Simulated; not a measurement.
# Ca4Ce2, PBE +U: a self-consistent calculation at fixed positions

Program: an electronic-structure code (development build), plane waves with its own PAW datasets. The cell is a known structure type with other elements put in, then strained and with its atoms displaced. It was generated, and needn't be a real material.

## Input

Lengths are in Å, energies in eV and positions fractional. Keys for the starting density, mixing and convergence are left out.

```yaml
crystal:
  lattice:
    - [0.120984, 4.340381, 4.137768]
    - [3.969026, 0.152968, 4.105784]
    - [3.973601, 4.312972, 0.148393]
  atoms:
    - { symbol: Ca, position: [0.629599, 0.60503, 0.653988] }
    - { symbol: Ca, position: [0.10804, 0.650273, 0.615072] }
    - { symbol: Ca, position: [0.619416, 0.640361, 0.137649] }
    - { symbol: Ca, position: [0.615414, 0.141483, 0.660581] }
    - { symbol: Ce, position: [0.984847, 0.993357, 0.994505], spin: 1.0 }
    - { symbol: Ce, position: [0.259198, 0.247458, 0.233015], spin: 1.0 }
kpoints:
  mp_grid: { grid: [4, 4, 4], shift: [0.0, 0.0, 0.0] }
magnetization:
  spin_polarized: true
scf:
  occupations: { method: tetrahedron }
hamiltonian:
  pseudopotentials: { kind: paw }
  xc: pbe
  hubbard:
    projectors: all-electron-ortho-atomic
    sites: [{ species: Ce, l: f, u: 4.68, j: 0.9 }]
basis:
  ecutwfc: 420
```

## Result

- Free energy: -20408.4581 eV per cell, -3401.4097 eV per atom (its zero depends on the PAW datasets)
- Valence electrons: 64
- k-points at the start of the run: 36
- Spin: collinear
- Total spin moment of the cell: about 2.9 μB

Electrons near each atom are the smooth valence density's integral over a sphere (radii in Å: Ca 1.40, Ce 1.40). The spheres may overlap, only waves up to 11 Å⁻¹ are summed, and the values aren't ionic charges. The spin moments are the program's own, from other spheres that don't overlap.

| Atom | Electrons | Spin moment, μB |
|---|---|---|
| Ca 1 | 8.95 | 0.03 |
| Ca 2 | 8.94 | 0.04 |
| Ca 3 | 8.97 | 0.04 |
| Ca 4 | 8.99 | 0.03 |
| Ce 5 | 9.60 | 1.07 |
| Ce 6 | 9.63 | 1.10 |

Long-wave Fourier components of the smooth valence density, as its integral over the cell times exp(-iG·r), in electrons:

| h k l | d, Å | Re | Im |
|---|---|---|---|
| 1 1 1 | 4.852 | -4.90 | 0.54 |
| 1 0 0 | 4.659 | -3.13 | 3.82 |
| 0 0 1 | 4.624 | -0.39 | 4.34 |
| 0 1 0 | 4.624 | -2.48 | 3.18 |
| 1 0 1 | 4.246 | -3.66 | 0.74 |
| 1 1 0 | 4.043 | 0.87 | 1.27 |
| 0 1 1 | 3.908 | 2.40 | -0.73 |
| 2 1 1 | 2.993 | 8.90 | -0.53 |
| 1 1 2 | 2.919 | 8.24 | 2.05 |
| 0 1 -1 | 2.867 | 8.08 | -0.44 |
| 1 2 1 | 2.851 | 8.42 | 0.86 |
| 1 -1 0 | 2.834 | 8.39 | -2.42 |
| 1 0 -1 | 2.771 | 7.64 | 1.03 |
| 2 1 2 | 2.589 | 10.9 | -8.91 |

This state isn't known to be the ground state. An open f shell has many self-consistent states, and a run often ends in a higher one.
